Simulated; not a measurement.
# Ag2Lu4Se8, r2SCAN: a self-consistent calculation at fixed positions

Program: an electronic-structure code (development build), plane waves with its own PAW datasets. The cell is a known structure type with other elements put in, at an estimated volume. It was generated, and needn't be a real material.

## Input

Lengths are in Å, energies in eV and positions fractional. Keys for the starting density, mixing and convergence are left out.

```yaml
crystal:
  lattice:
    - [0.0, 5.716819, 5.716819]
    - [5.716819, 0.0, 5.716819]
    - [5.716819, 5.716819, 0.0]
  atoms:
    - { symbol: Ag, position: [0.0, 0.0, 0.0] }
    - { symbol: Ag, position: [0.25, 0.25, 0.25] }
    - { symbol: Lu, position: [0.625, 0.625, 0.625] }
    - { symbol: Lu, position: [0.125, 0.625, 0.625] }
    - { symbol: Lu, position: [0.625, 0.625, 0.125] }
    - { symbol: Lu, position: [0.625, 0.125, 0.625] }
    - { symbol: Se, position: [0.373, 0.373, 0.373] }
    - { symbol: Se, position: [0.369, 0.877, 0.877] }
    - { symbol: Se, position: [0.373, 0.373, 0.881] }
    - { symbol: Se, position: [0.877, 0.369, 0.877] }
    - { symbol: Se, position: [0.881, 0.373, 0.373] }
    - { symbol: Se, position: [0.877, 0.877, 0.877] }
    - { symbol: Se, position: [0.373, 0.881, 0.373] }
    - { symbol: Se, position: [0.877, 0.877, 0.369] }
kpoints:
  mp_grid: { grid: [3, 3, 3], shift: [0.0, 0.0, 0.0] }
magnetization:
  spin_polarized: false
scf:
  occupations: { method: fermi_dirac }
  lower_state_search: "off"
hamiltonian:
  pseudopotentials: { kind: paw }
  xc: r2scan
basis:
  ecutwfc: 500
```

## Result

- Free energy: -118026.7990 eV per cell, -8430.4856 eV per atom (its zero depends on the PAW datasets)
- Energy extrapolated to zero smearing: -118026.7205 eV per cell
- Valence electrons: 266
- k-points at the start of the run: 4
- Spin: not polarised

Electrons near each atom are the smooth valence density's integral over a sphere (radii in Å: Ag 1.40, Lu 1.40, Se 1.40). The spheres may overlap, only waves up to 11 Å⁻¹ are summed, and the values aren't ionic charges.

| Atom | Electrons |
|---|---|
| Ag 1 | 18.26 |
| Ag 2 | 18.26 |
| Lu 3 | 22.69 |
| Lu 4 | 22.69 |
| Lu 5 | 22.69 |
| Lu 6 | 22.69 |
| Se 7 | 15.16 |
| Se 8 | 15.16 |
| Se 9 | 15.16 |
| Se 10 | 15.16 |
| Se 11 | 15.16 |
| Se 12 | 15.16 |
| Se 13 | 15.16 |
| Se 14 | 15.16 |

Long-wave Fourier components of the smooth valence density, as its integral over the cell times exp(-iG·r), in electrons:

| h k l | d, Å | Re | Im |
|---|---|---|---|
| 0 0 1 | 6.601 | -13.1 | 13.1 |
| 0 1 0 | 6.601 | -13.1 | 13.1 |
| 1 0 0 | 6.601 | -13.1 | 13.1 |
| 1 1 1 | 6.601 | -13.1 | -13.1 |
| 0 1 -1 | 4.042 | 29.8 | 0.00 |
| 1 0 -1 | 4.042 | 29.8 | 0.00 |
| 1 1 2 | 4.042 | 29.8 | 0.00 |
| 1 2 1 | 4.042 | 29.8 | 0.00 |
| 1 -1 0 | 4.042 | 29.8 | 0.00 |
| 2 1 1 | 4.042 | 29.8 | 0.00 |
| 0 1 2 | 3.447 | 40.2 | 40.2 |
| 0 2 1 | 3.447 | 40.2 | 40.2 |
| 1 0 2 | 3.447 | 40.2 | 40.2 |
| 1 2 2 | 3.447 | 40.2 | -40.2 |

This state isn't known to be the ground state.
